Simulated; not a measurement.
# I3CsGe, a composed functional: a self-consistent calculation at fixed positions

Program: an electronic-structure code (development build), plane waves with its own PAW datasets. The cell matches entry 4123710 of the Crystallography Open Database, at 1.025 times its volume per atom.

## Input

Lengths are in Å, energies in eV and positions fractional. Keys for the starting density, mixing and convergence are left out.

```yaml
crystal:
  lattice:
    - [4.21313591, 2.4324506, 3.56540318]
    - [-4.21313591, 2.4324506, 3.56540318]
    - [0.0, -4.86491129, 3.56540318]
  atoms:
    - { symbol: I, position: [0.50693, 0.99874, 0.50693] }
    - { symbol: I, position: [0.50693, 0.50693, 0.99874] }
    - { symbol: I, position: [0.99874, 0.50693, 0.50693] }
    - { symbol: Cs, position: [0.01, 0.01, 0.01] }
    - { symbol: Ge, position: [0.53943, 0.53943, 0.53943] }
kpoints:
  mp_grid: { grid: [3, 3, 3], shift: [0.5, 0.5, 0.5] }
magnetization:
  spin_polarized: false
scf:
  occupations: { method: fermi_dirac }
  lower_state_search: "off"
hamiltonian:
  pseudopotentials: { kind: paw }
  xc: { exchange: { b88: 0.77, rpw86: 0.23 }, correlation: pbesol }
basis:
  ecutwfc: 420
```

## Result

- Free energy: -32688.2997 eV per cell, -6537.6599 eV per atom (its zero depends on the PAW datasets)
- Energy extrapolated to zero smearing: -32688.2992 eV per cell
- Valence electrons: 74
- k-points at the start of the run: 6
- Spin: not polarised

Electrons near each atom are the smooth valence density's integral over a sphere (radii in Å: I 1.40, Cs 1.40, Ge 1.40). The spheres may overlap, only waves up to 11 Å⁻¹ are summed, and the values aren't ionic charges.

| Atom | Electrons |
|---|---|
| I 1 | 15.10 |
| I 2 | 15.10 |
| I 3 | 15.10 |
| Cs 4 | 6.65 |
| Ge 5 | 12.55 |

Long-wave Fourier components of the smooth valence density, as its integral over the cell times exp(-iG·r), in electrons:

| h k l | d, Å | Re | Im |
|---|---|---|---|
| 0 1 0 | 6.028 | -20.2 | 4.02 |
| 1 0 0 | 6.028 | -20.2 | 4.02 |
| 0 0 1 | 6.028 | -20.2 | 4.02 |
| 0 1 1 | 4.314 | 1.85 | -6.19 |
| 1 0 1 | 4.314 | 1.85 | -6.19 |
| 1 1 0 | 4.314 | 1.85 | -6.19 |
| 1 -1 0 | 4.213 | 3.22 | 0.00 |
| 0 1 -1 | 4.213 | 3.22 | 0.00 |
| 1 0 -1 | 4.213 | 3.22 | 0.00 |
| 1 1 1 | 3.565 | 30.9 | 3.58 |
| 1 -1 -1 | 3.453 | 27.7 | -1.39 |
| 1 1 -1 | 3.453 | 27.7 | 1.39 |
| 1 -1 1 | 3.453 | 27.7 | 1.39 |
| 0 2 0 | 3.014 | 41.9 | -6.51 |

This state isn't known to be the ground state.
